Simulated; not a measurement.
# Lu6Si6Au6, a composed functional: a self-consistent calculation at fixed positions

Program: an electronic-structure code (development build), plane waves with its own PAW datasets. The cell is a slab in vacuum. It was generated, and needn't be a real material.

## Input

Lengths are in Å, energies in eV and positions fractional. Keys for the starting density, mixing and convergence are left out.

```yaml
crystal:
  lattice:
    - [8.3433, 0.0, 0.0]
    - [1.079348, -4.055778, 0.0]
    - [0.0, 0.0, 25.89136404]
  atoms:
    - { symbol: Lu, position: [0.054307, 0.082422, 0.34243503] }
    - { symbol: Lu, position: [0.271188, 0.484072, 0.46587382] }
    - { symbol: Lu, position: [0.501351, 0.885882, 0.58826995] }
    - { symbol: Lu, position: [0.66056, 0.300252, 0.40137045] }
    - { symbol: Lu, position: [0.885491, 0.709148, 0.52977455] }
    - { symbol: Lu, position: [0.116182, 0.102302, 0.65453487] }
    - { symbol: Si, position: [0.36215, 0.443694, 0.34688158] }
    - { symbol: Si, position: [0.575402, 0.885911, 0.46871923] }
    - { symbol: Si, position: [0.789034, 0.245869, 0.59528084] }
    - { symbol: Si, position: [0.898659, 0.678213, 0.42037519] }
    - { symbol: Si, position: [0.128006, 0.084755, 0.54390154] }
    - { symbol: Si, position: [0.360118, 0.457238, 0.67170521] }
    - { symbol: Au, position: [0.374253, 0.949816, 0.39632641] }
    - { symbol: Au, position: [0.593254, 0.35975, 0.52042008] }
    - { symbol: Au, position: [0.81809, 0.756769, 0.64722745] }
    - { symbol: Au, position: [0.814637, 0.710271, 0.32829479] }
    - { symbol: Au, position: [0.02737, 0.116295, 0.45129504] }
    - { symbol: Au, position: [0.251088, 0.498951, 0.57201424] }
kpoints:
  mp_grid: { grid: [3, 5, 1], shift: [0.0, 0.0, 0.0] }
magnetization:
  spin_polarized: false
scf:
  occupations: { method: methfessel_paxton, width: 0.0438 }
  lower_state_search: "off"
hamiltonian:
  pseudopotentials: { kind: paw }
  xc: { exchange: { b88: 0.77, pbe: 0.23 }, correlation: lda }
efield:
  axis: 3
  dipole_correction: true
basis:
  ecutwfc: 420
```

## Result

- Free energy: -172613.6480 eV per cell, -9589.6471 eV per atom (its zero depends on the PAW datasets)
- Energy extrapolated to zero smearing: -172613.6478 eV per cell
- Valence electrons: 288
- k-points at the start of the run: 8
- Spin: not polarised

Electrons near each atom are the smooth valence density's integral over a sphere (radii in Å: Lu 1.40, Si 1.40, Au 1.40). The spheres may overlap, only waves up to 11 Å⁻¹ are summed, and the values aren't ionic charges.

| Atom | Electrons |
|---|---|
| Lu 1 | 22.82 |
| Lu 2 | 23.00 |
| Lu 3 | 22.92 |
| Lu 4 | 23.00 |
| Lu 5 | 23.03 |
| Lu 6 | 22.79 |
| Si 7 | 3.35 |
| Si 8 | 3.68 |
| Si 9 | 3.59 |
| Si 10 | 3.68 |
| Si 11 | 3.72 |
| Si 12 | 3.06 |
| Au 13 | 18.20 |
| Au 14 | 18.24 |
| Au 15 | 17.94 |
| Au 16 | 17.91 |
| Au 17 | 18.22 |
| Au 18 | 18.23 |

Long-wave Fourier components of the smooth valence density, as the integral over the cell of the density times exp(-iG·r), in electrons:

| h k l | d, Å | Re | Im |
|---|---|---|---|
| 0 0 1 | 25.891 | -225 | -9.41 |
| 0 0 2 | 12.946 | 85.6 | 8.43 |
| 0 0 3 | 8.630 | 28.2 | 1.44 |
| 1 0 0 | 8.063 | 20.8 | -3.09 |
| 1 0 1 | 7.698 | 3.73 | 0.29 |
| 1 0 -1 | 7.698 | -15.5 | 9.92 |
| 1 0 2 | 6.844 | -28.0 | -3.34 |
| 1 0 -2 | 6.844 | -15.2 | -12.9 |
| 0 0 4 | 6.473 | -54.7 | -9.45 |
| 1 0 3 | 5.892 | 20.0 | 4.56 |
| 1 0 -3 | 5.892 | 35.8 | 9.18 |
| 0 0 5 | 5.178 | 15.3 | 8.85 |
| 1 0 4 | 5.048 | 21.7 | 3.83 |
| 1 0 -4 | 5.048 | -19.0 | -4.31 |

This state isn't known to be the ground state.
